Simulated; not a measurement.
# Nb4S8, r2SCAN: a self-consistent calculation at fixed positions

Program: an electronic-structure code (development build), plane waves with its own PAW datasets. The cell is a known structure type with other elements put in, then strained and with its atoms displaced. It was generated, and needn't be a real material.

## Input

Lengths are in Å, energies in eV and positions fractional. Keys for the starting density, mixing and convergence are left out.

```yaml
crystal:
  lattice:
    - [3.277283, -0.04117, 0.004466]
    - [-1.674295, 2.919798, -0.037333]
    - [0.032664, -0.2964, 24.146064]
  atoms:
    - { symbol: Nb, position: [0.002723, 0.905875, 0.259327] }
    - { symbol: Nb, position: [0.946504, 0.956414, 0.743106] }
    - { symbol: S, position: [0.283015, 0.676347, 0.318013] }
    - { symbol: S, position: [0.302823, 0.641899, 0.691485] }
    - { symbol: S, position: [0.704989, 0.361309, 0.443057] }
    - { symbol: S, position: [0.698514, 0.356172, 0.559909] }
    - { symbol: S, position: [0.713702, 0.346577, 0.189998] }
    - { symbol: S, position: [0.659074, 0.289513, 0.817355] }
    - { symbol: Nb, position: [0.347167, 0.655012, 0.496556] }
    - { symbol: Nb, position: [0.955404, 0.942676, 0.998568] }
    - { symbol: S, position: [0.254899, 0.611239, 0.064462] }
    - { symbol: S, position: [0.357313, 0.678416, 0.940084] }
kpoints:
  mp_grid: { grid: [6, 6, 1], shift: [0.0, 0.5, 0.0] }
magnetization:
  spin_polarized: false
scf:
  occupations: { method: fermi_dirac }
  lower_state_search: "off"
hamiltonian:
  pseudopotentials: { kind: paw }
  xc: r2scan
basis:
  ecutwfc: 500
```

## Result

- Free energy: -25511.6870 eV per cell, -2125.9739 eV per atom (its zero depends on the PAW datasets)
- Energy extrapolated to zero smearing: -25511.5708 eV per cell
- Valence electrons: 100
- k-points at the start of the run: 18
- Spin: not polarised

Electrons near each atom are the smooth valence density's integral over a sphere (radii in Å: Nb 1.40, S 1.32). The spheres may overlap, only waves up to 11 Å⁻¹ are summed, and the values aren't ionic charges.

| Atom | Electrons |
|---|---|
| Nb 1 | 11.79 |
| Nb 2 | 11.69 |
| S 3 | 5.76 |
| S 4 | 5.82 |
| S 5 | 5.80 |
| S 6 | 5.52 |
| S 7 | 5.38 |
| S 8 | 5.26 |
| Nb 9 | 11.86 |
| Nb 10 | 11.68 |
| S 11 | 5.45 |
| S 12 | 5.67 |

Long-wave Fourier components of the smooth valence density, as the integral over the cell of the density times exp(-iG·r), in electrons:

| h k l | d, Å | Re | Im |
|---|---|---|---|
| 0 0 1 | 24.141 | -1.38 | -0.17 |
| 0 0 2 | 12.070 | 0.83 | 1.56 |
| 0 0 3 | 8.047 | 2.75 | -0.76 |
| 0 0 4 | 6.035 | 43.0 | 0.62 |
| 0 0 5 | 4.828 | -5.81 | -0.07 |
| 0 0 6 | 4.023 | 1.92 | 1.35 |
| 0 0 7 | 3.449 | 5.10 | -0.83 |
| 0 0 8 | 3.018 | 5.24 | 4.17 |
| 0 1 0 | 2.898 | 3.23 | 12.9 |
| 0 1 -1 | 2.886 | 7.23 | -1.20 |
| 1 -1 0 | 2.883 | 4.00 | 2.24 |
| 0 1 1 | 2.869 | 11.9 | 2.14 |
| 1 -1 1 | 2.868 | 3.59 | 0.60 |
| 1 -1 -1 | 2.858 | 12.9 | -3.38 |

This state isn't known to be the ground state.
